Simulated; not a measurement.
# K2NiO2, HSE06: a self-consistent calculation at fixed positions

Program: an electronic-structure code (development build), plane waves with its own PAW datasets. The cell is strained, with displaced atoms. It was generated, and needn't be a real material.

## Input

Lengths are in Å, energies in eV and positions fractional. Keys for the starting density, mixing and convergence are left out.

```yaml
crystal:
  lattice:
    - [-0.154739, 4.009825, -0.027185]
    - [4.019169, -0.154739, -0.043019]
    - [2.002077, 1.97169, -6.446361]
  atoms:
    - { symbol: K, position: [0.658267, 0.594635, 0.703905] }
    - { symbol: K, position: [0.35123, 0.354512, 0.299199] }
    - { symbol: Ni, position: [0.024482, 0.002232, 0.993017], spin: 2.0 }
    - { symbol: O, position: [0.874097, 0.861545, 0.257096] }
    - { symbol: O, position: [0.129876, 0.12325, 0.739783] }
kpoints:
  mp_grid: { grid: [3, 3, 2], shift: [0, 0, 0] }
magnetization:
  spin_polarized: true
scf:
  occupations: { method: gaussian, width: 0.0219 }
hamiltonian:
  pseudopotentials: { kind: paw }
  xc: hse06
basis:
  ecutwfc: 420
```

## Result

The hybrid ran on the mesh above. Its free energy and density were then corrected to a 5×5×3 mesh, by adding the change that a PBE run showed between the two meshes.

- Free energy: -10050.7522 eV per cell, -2010.1504 eV per atom (its zero depends on the PAW datasets)
- Valence electrons: 48
- k-points at the start of the run: 10
- Spin: collinear
- Total spin moment of the cell: about 2.0 μB

Electrons near each atom are the smooth valence density's integral over a sphere (radii in Å: K 1.40, Ni 1.38, O 0.95). The spheres may overlap, only waves up to 11 Å⁻¹ are summed, and the values aren't ionic charges. The spin moments are the program's own, from other spheres that don't overlap.

| Atom | Electrons | Spin moment, μB |
|---|---|---|
| K 1 | 7.86 | 0.00 |
| K 2 | 7.84 | 0.00 |
| Ni 3 | 18.88 | 1.37 |
| O 4 | 5.68 | 0.26 |
| O 5 | 5.75 | 0.27 |

Long-wave Fourier components of the smooth valence density, as its integral over the cell times exp(-iG·r), in electrons:

| h k l | d, Å | Re | Im |
|---|---|---|---|
| 0 0 1 | 6.410 | 11.5 | 0.74 |
| 0 1 1 | 3.851 | 16.8 | 0.05 |
| 1 0 1 | 3.835 | 14.3 | -1.36 |
| 1 0 0 | 3.803 | 14.9 | -2.15 |
| 0 1 0 | 3.803 | 13.1 | -1.27 |
| 0 0 2 | 3.205 | -4.60 | 1.22 |
| 0 1 2 | 2.957 | 16.3 | 1.90 |
| 1 -1 0 | 2.948 | 31.7 | -4.23 |
| 1 0 2 | 2.942 | 15.7 | -1.39 |
| 1 0 -1 | 2.899 | 15.6 | -2.65 |
| 0 1 -1 | 2.892 | 14.8 | 0.40 |
| 1 1 1 | 2.729 | 30.2 | -0.11 |
| 1 -1 -1 | 2.684 | 7.73 | -1.51 |
| 1 -1 1 | 2.673 | 11.1 | -1.00 |

This state isn't known to be the ground state.
